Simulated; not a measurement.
# CuV2O6, r2SCAN +U: a self-consistent calculation at fixed positions

Program: an electronic-structure code (development build), plane waves with its own PAW datasets. The cell is a known structure type with other elements put in, at an estimated volume. It was generated, and needn't be a real material.

## Input

Lengths are in Å, energies in eV and positions fractional. Keys for the starting density, mixing and convergence are left out.

```yaml
crystal:
  lattice:
    - [0.0, 3.581018, 0.0]
    - [4.704961, -1.790509, 0.0]
    - [2.63724, 0.0, -6.323105]
  atoms:
    - { symbol: Cu, position: [0.0, 0.0, 0.0] }
    - { symbol: V, position: [0.8094, 0.6188, 0.6476] }
    - { symbol: V, position: [0.1906, 0.3812, 0.3524] }
    - { symbol: O, position: [0.657, 0.314, 0.8841] }
    - { symbol: O, position: [0.343, 0.686, 0.1159] }
    - { symbol: O, position: [0.9656, 0.9312, 0.7116] }
    - { symbol: O, position: [0.0344, 0.0688, 0.2884] }
    - { symbol: O, position: [0.6939, 0.3878, 0.436] }
    - { symbol: O, position: [0.3061, 0.6122, 0.564] }
kpoints:
  mp_grid: { grid: [5, 4, 3], shift: [0.5, 0.5, 0.0] }
magnetization:
  spin_polarized: true
scf:
  occupations: { method: fermi_dirac }
hamiltonian:
  pseudopotentials: { kind: paw }
  xc: r2scan
  hubbard:
    projectors: all-electron-ortho-atomic
    sites:
      - { species: Cu, l: d, u_eff: 3.48 }
      - { species: V, l: d, u_eff: 4.59 }
      - { species: O, l: p, u_eff: 0.0 }
    v: [{ species: [Cu, O], l: [d, p], v: 0.21, r_cut: 2.546 }]
basis:
  ecutwfc: 500
```

## Result

- Free energy: -15869.3963 eV per cell, -1763.2663 eV per atom (its zero depends on the PAW datasets)
- Energy extrapolated to zero smearing: -15869.3961 eV per cell
- Valence electrons: 81
- k-points at the start of the run: 30
- Spin: collinear
- Total spin moment of the cell: about 1.0 μB

Electrons near each atom are the smooth valence density's integral over a sphere (radii in Å: Cu 1.40, V 1.40, O 0.95). The spheres may overlap, only waves up to 11 Å⁻¹ are summed, and the values aren't ionic charges. The spin moments are the program's own, from other spheres that don't overlap.

| Atom | Electrons | Spin moment, μB |
|---|---|---|
| Cu 1 | 18.01 | 0.76 |
| V 2 | 13.97 | -0.01 |
| V 3 | 13.97 | -0.01 |
| O 4 | 5.68 | 0.05 |
| O 5 | 5.68 | 0.05 |
| O 6 | 5.72 | 0.06 |
| O 7 | 5.72 | 0.06 |
| O 8 | 5.80 | 0.01 |
| O 9 | 5.80 | 0.01 |

Long-wave Fourier components of the smooth valence density, as its integral over the cell times exp(-iG·r), in electrons:

| h k l | d, Å | Re | Im |
|---|---|---|---|
| 0 0 1 | 6.323 | -0.67 | 0.00 |
| 0 1 1 | 4.472 | 15.8 | 0.00 |
| 0 1 0 | 4.342 | -0.87 | 0.00 |
| 1 -1 0 | 3.311 | 21.8 | 0.00 |
| 1 0 0 | 3.311 | 21.8 | 0.00 |
| 0 1 2 | 3.211 | 31.0 | 0.00 |
| 0 0 2 | 3.162 | 9.19 | 0.00 |
| 1 0 1 | 3.128 | -7.93 | 0.00 |
| 1 -1 -1 | 3.128 | -7.93 | 0.00 |
| 0 1 -1 | 3.070 | 32.7 | 0.00 |
| 1 0 -1 | 2.771 | 22.6 | 0.00 |
| 1 -1 1 | 2.771 | 22.6 | 0.00 |
| 1 0 2 | 2.475 | 4.20 | 0.00 |
| 1 -1 -2 | 2.475 | 4.20 | 0.00 |

This state isn't known to be the ground state.
